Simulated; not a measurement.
# As4NdNi4, r2SCAN: a self-consistent calculation at fixed positions

Program: an electronic-structure code (development build), plane waves with its own PAW datasets. The cell is a crystal's, with a point defect. It was generated, and needn't be a real material.

## Input

Lengths are in Å, energies in eV and positions fractional. Keys for the starting density, mixing and convergence are left out.

```yaml
crystal:
  lattice:
    - [4.021337, -0.080539, -0.052511]
    - [-0.080539, 4.166488, 0.153386]
    - [-0.127935, 0.373704, 10.110628]
  atoms:
    - { symbol: As, position: [0.715394, 0.249563, 0.512091] }
    - { symbol: As, position: [0.199894, 0.764213, 0.522403] }
    - { symbol: As, position: [0.227873, 0.267694, 0.851271] }
    - { symbol: As, position: [0.787206, 0.749951, 0.137229] }
    - { symbol: Nd, position: [0.742278, 0.757468, 0.753028] }
    - { symbol: Ni, position: [0.772348, 0.295762, 0.982482] }
    - { symbol: Ni, position: [0.238263, 0.737887, 0.990779] }
    - { symbol: Ni, position: [0.212063, 0.18028, 0.670002] }
    - { symbol: Ni, position: [0.763157, 0.765063, 0.392523] }
kpoints:
  mp_grid: { grid: [5, 4, 2], shift: [0.0, 0.5, 0.0] }
magnetization:
  spin_polarized: false
scf:
  occupations: { method: methfessel_paxton, width: 0.2943 }
  lower_state_search: standard
hamiltonian:
  pseudopotentials: { kind: paw }
  xc: r2scan
basis:
  ecutwfc: 500
```

## Result

- Free energy: -50183.2558 eV per cell, -5575.9173 eV per atom (its zero depends on the PAW datasets)
- Energy extrapolated to zero smearing: -50183.2251 eV per cell
- Valence electrons: 146
- k-points at the start of the run: 20
- Spin: not polarised

Electrons near each atom are the smooth valence density's integral over a sphere (radii in Å: As 1.40, Nd 1.40, Ni 1.38). The spheres may overlap, only waves up to 11 Å⁻¹ are summed, and the values aren't ionic charges.

| Atom | Electrons |
|---|---|
| As 1 | 14.15 |
| As 2 | 14.30 |
| As 3 | 15.09 |
| As 4 | 13.96 |
| Nd 5 | 11.65 |
| Ni 6 | 17.64 |
| Ni 7 | 17.60 |
| Ni 8 | 18.63 |
| Ni 9 | 17.75 |

Long-wave Fourier components of the smooth valence density, as its integral over the cell times exp(-iG·r), in electrons:

| h k l | d, Å | Re | Im |
|---|---|---|---|
| 0 0 1 | 10.088 | 2.39 | 23.9 |
| 0 0 2 | 5.044 | 35.4 | 2.00 |
| 0 1 0 | 4.156 | 2.66 | 10.9 |
| 1 0 0 | 4.018 | 13.2 | 9.00 |
| 0 1 1 | 3.945 | 19.5 | 0.21 |
| 1 0 -1 | 3.764 | -29.0 | -6.33 |
| 0 1 -1 | 3.747 | -41.8 | -7.21 |
| 1 0 1 | 3.703 | 33.1 | -2.68 |
| 0 0 3 | 3.363 | 8.24 | -9.35 |
| 0 1 2 | 3.329 | -8.71 | -1.51 |
| 1 0 -2 | 3.180 | 10.0 | 7.86 |
| 1 0 2 | 3.107 | -6.33 | 2.69 |
| 0 1 -2 | 3.098 | -5.06 | 11.1 |
| 1 -1 0 | 2.945 | 6.67 | -9.81 |

This state isn't known to be the ground state.
